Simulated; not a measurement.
# YbAl2Dy2, r2SCAN: a self-consistent calculation at fixed positions

Program: an electronic-structure code (development build), plane waves with its own PAW datasets. The cell is a known structure type with other elements put in, at an estimated volume. It was generated, and needn't be a real material.

## Input

Lengths are in Å, energies in eV and positions fractional. Keys for the starting density, mixing and convergence are left out.

```yaml
crystal:
  lattice:
    - [2.25609041, 3.90766322, 0.0]
    - [-2.25609041, 3.90766322, 0.0]
    - [0.0, 0.0, 7.15558417]
  atoms:
    - { symbol: Yb, position: [0.0, 0.0, 0.0] }
    - { symbol: Al, position: [0.3333, 0.3334, 0.6432] }
    - { symbol: Al, position: [0.6667, 0.6666, 0.3568] }
    - { symbol: Dy, position: [0.3333, 0.3334, 0.2617] }
    - { symbol: Dy, position: [0.6667, 0.6666, 0.7383] }
kpoints:
  mp_grid: { grid: [5, 5, 3], shift: [0.0, 0.0, 0.5] }
magnetization:
  spin_polarized: true
scf:
  occupations: { method: fermi_dirac }
hamiltonian:
  pseudopotentials: { kind: paw }
  xc: r2scan
basis:
  ecutwfc: 500
```

## Result

- Free energy: -36120.2423 eV per cell, -7224.0485 eV per atom (its zero depends on the PAW datasets)
- Energy extrapolated to zero smearing: -36120.1228 eV per cell
- Valence electrons: 70
- k-points at the start of the run: 24
- Spin: collinear
- Total spin moment of the cell: about 10.0 μB

Electrons near each atom are the smooth valence density's integral over a sphere (radii in Å: Yb 1.40, Al 1.40, Dy 1.40). The spheres may overlap, only waves up to 11 Å⁻¹ are summed, and the values aren't ionic charges. The spin moments are the program's own, from other spheres that don't overlap.

| Atom | Electrons | Spin moment, μB |
|---|---|---|
| Yb 1 | 22.08 | 0.01 |
| Al 2 | 2.23 | 0.01 |
| Al 3 | 2.23 | 0.01 |
| Dy 4 | 18.04 | 4.85 |
| Dy 5 | 18.04 | 4.85 |

Long-wave Fourier components of the smooth valence density, as its integral over the cell times exp(-iG·r), in electrons:

| h k l | d, Å | Re | Im |
|---|---|---|---|
| 0 0 1 | 7.156 | 16.4 | 0.00 |
| 1 1 0 | 3.908 | 2.86 | 0.00 |
| 1 0 0 | 3.908 | 2.86 | 0.00 |
| 0 1 0 | 3.908 | 2.85 | 0.00 |
| 0 0 2 | 3.578 | -10.2 | 0.00 |
| 1 1 1 | 3.430 | 41.5 | 0.00 |
| 1 1 -1 | 3.430 | -3.36 | 0.00 |
| 1 0 1 | 3.430 | -3.36 | 0.00 |
| 1 0 -1 | 3.430 | 41.5 | 0.00 |
| 0 1 1 | 3.430 | -3.36 | 0.00 |
| 0 1 -1 | 3.430 | 41.5 | 0.00 |
| 1 1 2 | 2.639 | 23.8 | 0.00 |
| 1 1 -2 | 2.639 | 29.0 | 0.00 |
| 1 0 2 | 2.639 | 29.0 | 0.00 |

A later search on this cell and these settings reached a state 9.0 meV per atom lower, so the state above isn't the ground state. An open f shell has many self-consistent states, and a run often ends in a higher one.
